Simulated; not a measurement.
# SiFe2V, r2SCAN: a self-consistent calculation at fixed positions

Program: an electronic-structure code (development build), plane waves with its own PAW datasets. The cell is strained, with displaced atoms. It was generated, and needn't be a real material.

## Input

Lengths are in Å, energies in eV and positions fractional. Keys for the starting density, mixing and convergence are left out.

```yaml
crystal:
  lattice:
    - [0.01825, 2.888426, 2.819114]
    - [2.890699, 0.041291, 2.796072]
    - [2.851973, 2.826658, 0.080018]
  atoms:
    - { symbol: Si, position: [0.512968, 0.493391, 0.500669] }
    - { symbol: Fe, position: [0.230879, 0.262232, 0.251025] }
    - { symbol: Fe, position: [0.759362, 0.742784, 0.745914] }
    - { symbol: V, position: [0.990982, 0.998661, 0.000273] }
kpoints:
  mp_grid: { grid: [6, 6, 6], shift: [0.0, 0.5, 0.5] }
magnetization:
  spin_polarized: false
scf:
  occupations: { method: cold, width: 0.0123 }
  lower_state_search: "off"
hamiltonian:
  pseudopotentials: { kind: paw }
  xc: r2scan
basis:
  ecutwfc: 500
```

## Result

- Free energy: -12528.8223 eV per cell, -3132.2056 eV per atom (its zero depends on the PAW datasets)
- Energy extrapolated to zero smearing: -12528.8223 eV per cell
- Valence electrons: 49
- k-points at the start of the run: 108
- Spin: not polarised

Electrons near each atom are the smooth valence density's integral over a sphere (radii in Å: Si 1.40, Fe 1.40, V 1.40). The spheres may overlap, only waves up to 11 Å⁻¹ are summed, and the values aren't ionic charges.

| Atom | Electrons |
|---|---|
| Si 1 | 3.95 |
| Fe 2 | 16.37 |
| Fe 3 | 16.36 |
| V 4 | 12.72 |

Long-wave Fourier components of the smooth valence density, as the integral over the cell of the density times exp(-iG·r), in electrons:

| h k l | d, Å | Re | Im |
|---|---|---|---|
| 1 1 1 | 3.312 | 7.22 | 0.63 |
| 1 0 0 | 3.283 | 9.69 | 0.69 |
| 0 1 0 | 3.246 | 6.00 | 0.04 |
| 0 0 1 | 3.187 | 7.05 | -0.01 |
| 0 1 1 | 2.862 | -13.3 | 0.23 |
| 1 0 1 | 2.835 | -13.3 | -0.55 |
| 1 1 0 | 2.766 | -13.3 | 0.15 |
| 1 -1 0 | 2.022 | 22.4 | 1.05 |
| 2 1 1 | 2.017 | 22.4 | 1.61 |
| 1 2 1 | 2.009 | 22.5 | 0.55 |
| 1 1 2 | 2.006 | 22.4 | 0.92 |
| 1 0 -1 | 1.969 | 21.8 | 0.67 |
| 0 1 -1 | 1.944 | 21.6 | -0.36 |
| 1 2 2 | 1.731 | 3.86 | 0.30 |

This state isn't known to be the ground state. Spin polarisation was switched off, and a magnetic state may lie much lower.
